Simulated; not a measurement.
# AsSc, r2SCAN: a self-consistent calculation at fixed positions

Program: an electronic-structure code (development build), plane waves with its own PAW datasets. The cell matches entry 1527138 of the Crystallography Open Database, at 1.024 times its volume per atom.

## Input

Lengths are in Å, energies in eV and positions fractional. Keys for the starting density, mixing and convergence are left out.

```yaml
crystal:
  lattice:
    - [0.0, 2.753246, 2.753246]
    - [2.753246, 0.0, 2.753246]
    - [2.753246, 2.753246, 0.0]
  atoms:
    - { symbol: As, position: [0.5, 0.5, 0.5] }
    - { symbol: Sc, position: [0.0, 0.0, 0.0] }
kpoints:
  mp_grid: { grid: [6, 6, 6], shift: [0.0, 0.0, 0.0] }
magnetization:
  spin_polarized: false
scf:
  occupations: { method: fermi_dirac, width: 0.0628 }
  lower_state_search: "off"
hamiltonian:
  pseudopotentials: { kind: paw }
  xc: r2scan
basis:
  ecutwfc: 500
```

## Result

- Free energy: -7008.3749 eV per cell, -3504.1874 eV per atom (its zero depends on the PAW datasets)
- Energy extrapolated to zero smearing: -7008.3736 eV per cell
- Valence electrons: 26
- k-points at the start of the run: 16
- Spin: not polarised

Electrons near each atom are the smooth valence density's integral over a sphere (radii in Å: As 1.40, Sc 1.40). The spheres may overlap, only waves up to 11 Å⁻¹ are summed, and the values aren't ionic charges.

| Atom | Electrons |
|---|---|
| As 1 | 14.34 |
| Sc 2 | 9.47 |

Long-wave Fourier components of the smooth valence density, as its integral over the cell times exp(-iG·r), in electrons:

| h k l | d, Å | Re | Im |
|---|---|---|---|
| 1 1 1 | 3.179 | -3.98 | 0.00 |
| 0 0 1 | 3.179 | -3.98 | 0.00 |
| 0 1 0 | 3.179 | -3.98 | 0.00 |
| 1 0 0 | 3.179 | -3.98 | 0.00 |
| 0 1 1 | 2.753 | 15.3 | 0.00 |
| 1 0 1 | 2.753 | 15.3 | 0.00 |
| 1 1 0 | 2.753 | 15.3 | 0.00 |
| 1 1 2 | 1.947 | 10.8 | 0.00 |
| 1 -1 0 | 1.947 | 10.8 | 0.00 |
| 0 1 -1 | 1.947 | 10.8 | 0.00 |
| 1 0 -1 | 1.947 | 10.8 | 0.00 |
| 1 2 1 | 1.947 | 10.8 | 0.00 |
| 2 1 1 | 1.947 | 10.8 | 0.00 |
| 0 2 1 | 1.660 | -2.71 | 0.00 |

This state isn't known to be the ground state.
